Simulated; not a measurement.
# Br4V2, PBE0: a self-consistent calculation at fixed positions

Program: an electronic-structure code (development build), plane waves with its own PAW datasets. The cell is a known structure type with other elements put in, at an estimated volume. It was generated, and needn't be a real material.

## Input

Lengths are in Å, energies in eV and positions fractional. Keys for the starting density, mixing and convergence are left out.

```yaml
crystal:
  lattice:
    - [0.0, 0.0, 5.610537]
    - [5.636854, 0.0, 0.0]
    - [2.818427, 5.265888, -2.805269]
  atoms:
    - { symbol: Br, position: [0.11501, 0.09919, 0.23002] }
    - { symbol: Br, position: [0.88499, 0.90081, 0.76998] }
    - { symbol: Br, position: [0.38499, 0.32921, 0.76998] }
    - { symbol: Br, position: [0.61501, 0.67079, 0.23002] }
    - { symbol: V, position: [0.25, 0.0, 0.0] }
    - { symbol: V, position: [0.75, 0.0, 0.0] }
kpoints:
  mp_grid: { grid: [2, 2, 2], shift: [0, 0, 0] }
magnetization:
  spin_polarized: false
scf:
  occupations: { method: gaussian, width: 0.0815 }
hamiltonian:
  pseudopotentials: { kind: paw }
  xc: pbe0
basis:
  ecutwfc: 420
```

## Result

The hybrid ran on the mesh above. Its free energy and density were then corrected to a 4×4×4 mesh, by adding the change that a PBE run showed between the two meshes.

- Free energy: -16963.3070 eV per cell, -2827.2178 eV per atom (its zero depends on the PAW datasets)
- Valence electrons: 54
- k-points at the start of the run: 5
- Spin: not polarised

Electrons near each atom are the smooth valence density's integral over a sphere (radii in Å: Br 1.40, V 1.40). The spheres may overlap, only waves up to 11 Å⁻¹ are summed, and the values aren't ionic charges.

| Atom | Electrons |
|---|---|
| Br 1 | 6.42 |
| Br 2 | 6.42 |
| Br 3 | 6.42 |
| Br 4 | 6.42 |
| V 5 | 13.09 |
| V 6 | 13.09 |

Long-wave Fourier components of the smooth valence density, as the integral over the cell of the density times exp(-iG·r), in electrons:

| h k l | d, Å | Re | Im |
|---|---|---|---|
| 0 0 1 | 5.266 | 24.7 | 0.00 |
| 0 1 0 | 4.970 | 25.0 | 0.00 |
| 0 1 1 | 4.970 | 25.0 | 0.00 |
| 1 1 1 | 3.173 | -12.1 | 0.00 |
| 1 -1 0 | 3.173 | 12.1 | 0.00 |
| 1 1 -1 | 3.173 | 12.1 | 0.00 |
| 1 -1 -2 | 3.173 | -12.1 | 0.00 |
| 0 1 2 | 2.980 | 15.2 | 0.00 |
| 0 1 -1 | 2.980 | 15.2 | 0.00 |
| 0 2 1 | 2.818 | 7.10 | 0.00 |
| 2 0 -1 | 2.805 | -6.07 | 0.00 |
| 0 0 2 | 2.633 | 6.94 | 0.00 |
| 0 2 0 | 2.485 | 13.5 | 0.00 |
| 0 2 2 | 2.485 | 13.5 | 0.00 |

A later search on this cell and these settings reached a state 38 meV per atom lower, so the state above isn't the ground state.
